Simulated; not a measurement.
# W, r2SCAN: a self-consistent calculation at fixed positions

Program: an electronic-structure code (development build), plane waves with its own PAW datasets. The cell is a known structure type with other elements put in, then strained and with its atoms displaced. It was generated, and needn't be a real material.

## Input

Lengths are in Å, energies in eV and positions fractional. Keys for the starting density, mixing and convergence are left out.

```yaml
crystal:
  lattice:
    - [0.004665, 2.090853, 2.076862]
    - [2.107368, -0.00485, 2.086377]
    - [2.099882, 2.092882, 0.002636]
  atoms:
    - { symbol: W, position: [0.984269, 0.954018, 0.984024] }
kpoints:
  mp_grid: { grid: [7, 7, 7], shift: [0.0, 0.0, 0.0] }
magnetization:
  spin_polarized: false
scf:
  occupations: { method: gaussian, width: 0.0145 }
  lower_state_search: "off"
hamiltonian:
  pseudopotentials: { kind: paw }
  xc: r2scan
basis:
  ecutwfc: 500
```

## Result

- Free energy: -10396.5283 eV per cell, -10396.5283 eV per atom (its zero depends on the PAW datasets)
- Energy extrapolated to zero smearing: -10396.5282 eV per cell
- Valence electrons: 14
- k-points at the start of the run: 172
- Spin: not polarised

Electrons near each atom are the smooth valence density's integral over a sphere (radii in Å: W 1.40). The spheres may overlap, only waves up to 11 Å⁻¹ are summed, and the values aren't ionic charges.

| Atom | Electrons |
|---|---|
| W 1 | 12.27 |

Long-wave Fourier components of the smooth valence density, as its integral over the cell times exp(-iG·r), in electrons:

| h k l | d, Å | Re | Im |
|---|---|---|---|
| 0 1 0 | 2.424 | 5.21 | 1.55 |
| 1 1 1 | 2.417 | 4.77 | 2.53 |
| 0 0 1 | 2.412 | 5.35 | 0.54 |
| 1 0 0 | 2.409 | 5.34 | 0.53 |
| 0 1 1 | 2.101 | 3.91 | 1.60 |
| 1 0 1 | 2.094 | 4.11 | 0.83 |
| 1 1 0 | 2.080 | 3.82 | 1.56 |
| 1 -1 0 | 1.484 | 1.81 | -0.35 |
| 1 2 1 | 1.483 | 1.32 | 1.30 |
| 1 1 2 | 1.482 | 1.53 | 1.02 |
| 0 1 -1 | 1.478 | 1.81 | 0.34 |
| 1 0 -1 | 1.474 | 1.83 | 0.00 |
| 2 1 1 | 1.474 | 1.52 | 1.01 |
| 0 2 1 | 1.268 | 0.67 | 0.54 |

This state isn't known to be the ground state.
